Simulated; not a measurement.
# NbRh3B2, a composed functional: a self-consistent calculation at fixed positions

Program: an electronic-structure code (development build), plane waves with its own PAW datasets. The cell is a known structure type with other elements put in, then strained and with its atoms displaced. It was generated, and needn't be a real material.

## Input

Lengths are in Å, energies in eV and positions fractional. Keys for the starting density, mixing and convergence are left out.

```yaml
crystal:
  lattice:
    - [5.314104, 0.154326, 0.025897]
    - [-2.523402, 4.466538, -0.058652]
    - [0.013998, -0.028527, 2.885206]
  atoms:
    - { symbol: Nb, position: [0.006404, 0.996434, 0.972633], spin: 1.0 }
    - { symbol: Rh, position: [0.49579, 0.00202, 0.547382], spin: 1.0 }
    - { symbol: Rh, position: [0.500679, 0.495174, 0.501353], spin: 1.0 }
    - { symbol: Rh, position: [0.018584, 0.518533, 0.506699], spin: 1.0 }
    - { symbol: B, position: [0.336893, 0.667969, 0.021178] }
    - { symbol: B, position: [0.657639, 0.323948, 0.998597] }
kpoints:
  mp_grid: { grid: [4, 4, 6], shift: [0, 0, 0] }
magnetization:
  spin_polarized: true
scf:
  occupations: { method: fermi_dirac }
hamiltonian:
  pseudopotentials: { kind: paw }
  xc:
    exchange: pbe
    correlation: pbe
    exx: { coeff: 0.271, omega: 0.164 }
basis:
  ecutwfc: 420
```

## Result

- Free energy: -24083.5410 eV per cell, -4013.9235 eV per atom (its zero depends on the PAW datasets)
- Energy extrapolated to zero smearing: -24083.5076 eV per cell
- Valence electrons: 70
- k-points at the start of the run: 52
- Spin: collinear
- Total spin moment of the cell: about 0.4 μB

Electrons near each atom are the smooth valence density's integral over a sphere (radii in Å: Nb 1.40, Rh 1.40, B 1.15). The spheres may overlap, only waves up to 11 Å⁻¹ are summed, and the values aren't ionic charges. The spin moments are the program's own, from other spheres that don't overlap.

| Atom | Electrons | Spin moment, μB |
|---|---|---|
| Nb 1 | 11.09 | 0.15 |
| Rh 2 | 17.14 | 0.06 |
| Rh 3 | 17.12 | 0.03 |
| Rh 4 | 16.93 | 0.14 |
| B 5 | 3.47 | -0.01 |
| B 6 | 3.42 | -0.01 |

Long-wave Fourier components of the smooth valence density, as its integral over the cell times exp(-iG·r), in electrons:

| h k l | d, Å | Re | Im |
|---|---|---|---|
| 1 0 0 | 4.703 | -6.65 | -2.39 |
| 0 1 0 | 4.537 | -6.13 | 1.17 |
| 1 -1 0 | 4.468 | -6.31 | -1.59 |
| 0 0 1 | 2.885 | -21.9 | 4.52 |
| 1 1 0 | 2.697 | -1.37 | 2.40 |
| 2 -1 0 | 2.654 | -1.65 | 1.55 |
| 1 -2 0 | 2.564 | -1.82 | 0.63 |
| 1 0 -1 | 2.460 | 12.4 | 2.37 |
| 1 0 1 | 2.458 | 12.4 | -0.39 |
| 0 1 -1 | 2.457 | 13.1 | -3.66 |
| 1 -1 1 | 2.445 | 12.6 | -1.65 |
| 0 1 1 | 2.412 | 13.0 | 2.49 |
| 1 -1 -1 | 2.403 | 11.8 | 2.25 |
| 2 0 0 | 2.351 | 29.0 | -2.04 |

This state isn't known to be the ground state.
